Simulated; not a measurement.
# W2Hg2O8, r2SCAN: a self-consistent calculation at fixed positions

Program: an electronic-structure code (development build), plane waves with its own PAW datasets. The cell is disordered. It was generated, and needn't be a real material.

## Input

Lengths are in Å, energies in eV and positions fractional. Keys for the starting density, mixing and convergence are left out.

```yaml
crystal:
  lattice:
    - [4.922061, -0.03098, -0.251981]
    - [-0.479693, 5.968193, 0.414551]
    - [-0.040667, 0.545712, 5.630345]
  atoms:
    - { symbol: W, position: [0.596886, 0.76586, 0.549525] }
    - { symbol: W, position: [0.742759, 0.293197, 0.317394] }
    - { symbol: Hg, position: [0.26094, 0.310478, 0.618178] }
    - { symbol: Hg, position: [0.180248, 0.026667, 0.165798] }
    - { symbol: O, position: [0.078554, 0.688847, 0.442344] }
    - { symbol: O, position: [0.382579, 0.409491, 0.991448] }
    - { symbol: O, position: [0.48468, 0.012775, 0.859453] }
    - { symbol: O, position: [0.713398, 0.333747, 0.789389] }
    - { symbol: O, position: [0.972865, 0.58186, 0.839511] }
    - { symbol: O, position: [0.297066, 0.557353, 0.244573] }
    - { symbol: O, position: [0.13302, 0.916913, 0.644103] }
    - { symbol: O, position: [0.660001, 0.653141, 0.010189] }
kpoints:
  mp_grid: { grid: [4, 3, 3], shift: [0.0, 0.5, 0.0] }
magnetization:
  spin_polarized: false
scf:
  occupations: { method: fermi_dirac, width: 0.0218 }
  lower_state_search: "off"
hamiltonian:
  pseudopotentials: { kind: paw }
  xc: r2scan
basis:
  ecutwfc: 500
```

## Result

- Free energy: -52959.9160 eV per cell, -4413.3263 eV per atom (its zero depends on the PAW datasets)
- Energy extrapolated to zero smearing: -52959.9077 eV per cell
- Valence electrons: 116
- k-points at the start of the run: 19
- Spin: not polarised

Electrons near each atom are the smooth valence density's integral over a sphere (radii in Å: W 1.40, Hg 1.40, O 0.95). The spheres may overlap, only waves up to 11 Å⁻¹ are summed, and the values aren't ionic charges.

| Atom | Electrons |
|---|---|
| W 1 | 11.53 |
| W 2 | 11.67 |
| Hg 3 | 18.56 |
| Hg 4 | 18.45 |
| O 5 | 5.41 |
| O 6 | 5.36 |
| O 7 | 5.36 |
| O 8 | 5.32 |
| O 9 | 5.25 |
| O 10 | 5.35 |
| O 11 | 5.35 |
| O 12 | 5.28 |

Long-wave Fourier components of the smooth valence density, as the integral over the cell of the density times exp(-iG·r), in electrons:

| h k l | d, Å | Re | Im |
|---|---|---|---|
| 0 1 0 | 5.900 | -3.35 | -9.89 |
| 0 0 1 | 5.574 | -8.79 | 1.01 |
| 1 0 0 | 4.904 | -4.54 | -19.8 |
| 0 1 1 | 4.422 | 4.46 | -8.41 |
| 1 -1 0 | 3.931 | 12.7 | -12.3 |
| 1 0 -1 | 3.766 | 0.04 | 8.14 |
| 0 1 -1 | 3.761 | 2.94 | 7.11 |
| 1 1 0 | 3.629 | -3.63 | -8.36 |
| 1 0 1 | 3.603 | -4.48 | -4.05 |
| 1 -1 -1 | 3.454 | 3.68 | -13.7 |
| 1 1 1 | 3.137 | -4.20 | -28.0 |
| 1 -1 1 | 3.016 | -2.87 | -7.66 |
| 1 1 -1 | 2.954 | 12.2 | 13.3 |
| 0 2 0 | 2.950 | -2.96 | 6.47 |

This state isn't known to be the ground state.
